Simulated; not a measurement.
# Mn4Au4Sb4, PBE: a self-consistent calculation at fixed positions

Program: an electronic-structure code (development build), plane waves with its own PAW datasets. The cell is a crystal's, with a point defect. It was generated, and needn't be a real material.

## Input

Lengths are in Å, energies in eV and positions fractional. Keys for the starting density, mixing and convergence are left out.

```yaml
crystal:
  lattice:
    - [-6.441999, 3.212307, 3.223503]
    - [3.212896, -3.274202, 6.492695]
    - [3.222552, 3.238228, -0.022816]
  atoms:
    - { symbol: Mn, position: [0.249227, 0.354384, 0.205601] }
    - { symbol: Mn, position: [0.258262, 0.897609, 0.639202] }
    - { symbol: Mn, position: [0.752344, 0.109542, 0.3984] }
    - { symbol: Mn, position: [0.750603, 0.640742, 0.873841] }
    - { symbol: Au, position: [0.160546, 0.152947, 0.498123] }
    - { symbol: Au, position: [0.136031, 0.677742, 0.06845] }
    - { symbol: Sb, position: [0.61444, 0.938851, 0.797478] }
    - { symbol: Au, position: [0.641402, 0.446286, 0.349736] }
    - { symbol: Sb, position: [0.988591, 0.983458, 0.993916] }
    - { symbol: Au, position: [0.959958, 0.483858, 0.437884] }
    - { symbol: Sb, position: [0.539202, 0.754571, 0.228612] }
    - { symbol: Sb, position: [0.497322, 0.269274, 0.782879] }
kpoints:
  mp_grid: { grid: [3, 3, 4], shift: [0.5, 0.5, 0.5] }
magnetization:
  spin_polarized: false
scf:
  occupations: { method: fermi_dirac }
  lower_state_search: "off"
hamiltonian:
  pseudopotentials: { kind: paw }
  xc: pbe
basis:
  ecutwfc: 420
```

## Result

- Free energy: -94116.9334 eV per cell, -7843.0778 eV per atom (its zero depends on the PAW datasets)
- Energy extrapolated to zero smearing: -94116.4183 eV per cell
- Valence electrons: 196
- k-points at the start of the run: 18
- Spin: not polarised

Electrons near each atom are the smooth valence density's integral over a sphere (radii in Å: Mn 1.40, Au 1.40, Sb 1.40). The spheres may overlap, only waves up to 11 Å⁻¹ are summed, and the values aren't ionic charges.

| Atom | Electrons |
|---|---|
| Mn 1 | 14.28 |
| Mn 2 | 14.33 |
| Mn 3 | 14.11 |
| Mn 4 | 14.17 |
| Au 5 | 18.22 |
| Au 6 | 17.76 |
| Sb 7 | 13.40 |
| Au 8 | 18.08 |
| Sb 9 | 13.13 |
| Au 10 | 17.84 |
| Sb 11 | 13.17 |
| Sb 12 | 13.10 |

Long-wave Fourier components of the smooth valence density, as its integral over the cell times exp(-iG·r), in electrons:

| h k l | d, Å | Re | Im |
|---|---|---|---|
| 0 1 0 | 7.827 | -2.22 | -0.32 |
| 1 0 0 | 7.434 | 3.01 | 2.93 |
| 1 -1 0 | 5.932 | 5.08 | -12.5 |
| 1 1 0 | 4.974 | -7.71 | -8.43 |
| 1 0 -1 | 4.369 | 0.56 | 9.37 |
| 0 0 1 | 4.364 | -11.3 | -14.0 |
| 0 1 -1 | 3.916 | 7.41 | 3.73 |
| 0 2 0 | 3.913 | 8.78 | -0.32 |
| 1 -1 -1 | 3.883 | -9.99 | 5.78 |
| 1 1 -1 | 3.750 | 4.44 | 41.1 |
| 1 -2 0 | 3.743 | 8.83 | 48.8 |
| 2 0 0 | 3.717 | -14.0 | -44.4 |
| 0 1 1 | 3.715 | -8.20 | 62.5 |
| 2 -1 0 | 3.611 | -11.7 | -5.82 |

This state isn't known to be the ground state.
